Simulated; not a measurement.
# PO, revPBE: a self-consistent calculation at fixed positions

Program: an electronic-structure code (development build), plane waves with its own PAW datasets. The cell is a known structure type with other elements put in, at an estimated volume. It was generated, and needn't be a real material.

## Input

Lengths are in Å, energies in eV and positions fractional. Keys for the starting density, mixing and convergence are left out.

```yaml
crystal:
  lattice:
    - [0.0, 2.343395, 2.343395]
    - [2.343395, 0.0, 2.343395]
    - [2.343395, 2.343395, 0.0]
  atoms:
    - { symbol: P, position: [0.0, 0.0, 0.0] }
    - { symbol: O, position: [0.25, 0.25, 0.25] }
kpoints:
  mp_grid: { grid: [7, 7, 7], shift: [0.0, 0.0, 0.0] }
magnetization:
  spin_polarized: false
scf:
  occupations: { method: fermi_dirac, width: 0.031 }
  lower_state_search: "off"
hamiltonian:
  pseudopotentials: { kind: paw }
  xc: revpbe
basis:
  ecutwfc: 420
```

## Result

- Free energy: -1323.1575 eV per cell, -661.5787 eV per atom (its zero depends on the PAW datasets)
- Energy extrapolated to zero smearing: -1323.1563 eV per cell
- Valence electrons: 11
- k-points at the start of the run: 20
- Spin: not polarised

Electrons near each atom are the smooth valence density's integral over a sphere (radii in Å: P 1.39, O 0.95). The spheres may overlap, only waves up to 11 Å⁻¹ are summed, and the values aren't ionic charges.

| Atom | Electrons |
|---|---|
| P 1 | 4.48 |
| O 2 | 5.63 |

Long-wave Fourier components of the smooth valence density, as its integral over the cell times exp(-iG·r), in electrons:

| h k l | d, Å | Re | Im |
|---|---|---|---|
| 0 0 1 | 2.706 | 1.27 | -4.05 |
| 0 1 0 | 2.706 | 1.27 | -4.05 |
| 1 0 0 | 2.706 | 1.27 | -4.05 |
| 1 1 1 | 2.706 | 1.27 | 4.05 |
| 0 1 1 | 2.343 | -2.84 | 0.00 |
| 1 0 1 | 2.343 | -2.84 | 0.00 |
| 1 1 0 | 2.343 | -2.84 | 0.00 |
| 0 1 -1 | 1.657 | 2.18 | 0.00 |
| 1 0 -1 | 1.657 | 2.18 | 0.00 |
| 1 1 2 | 1.657 | 2.18 | 0.00 |
| 1 -1 0 | 1.657 | 2.18 | 0.00 |
| 1 2 1 | 1.657 | 2.18 | 0.00 |
| 2 1 1 | 1.657 | 2.18 | 0.00 |
| 0 1 2 | 1.413 | -0.18 | 1.54 |

This state isn't known to be the ground state.
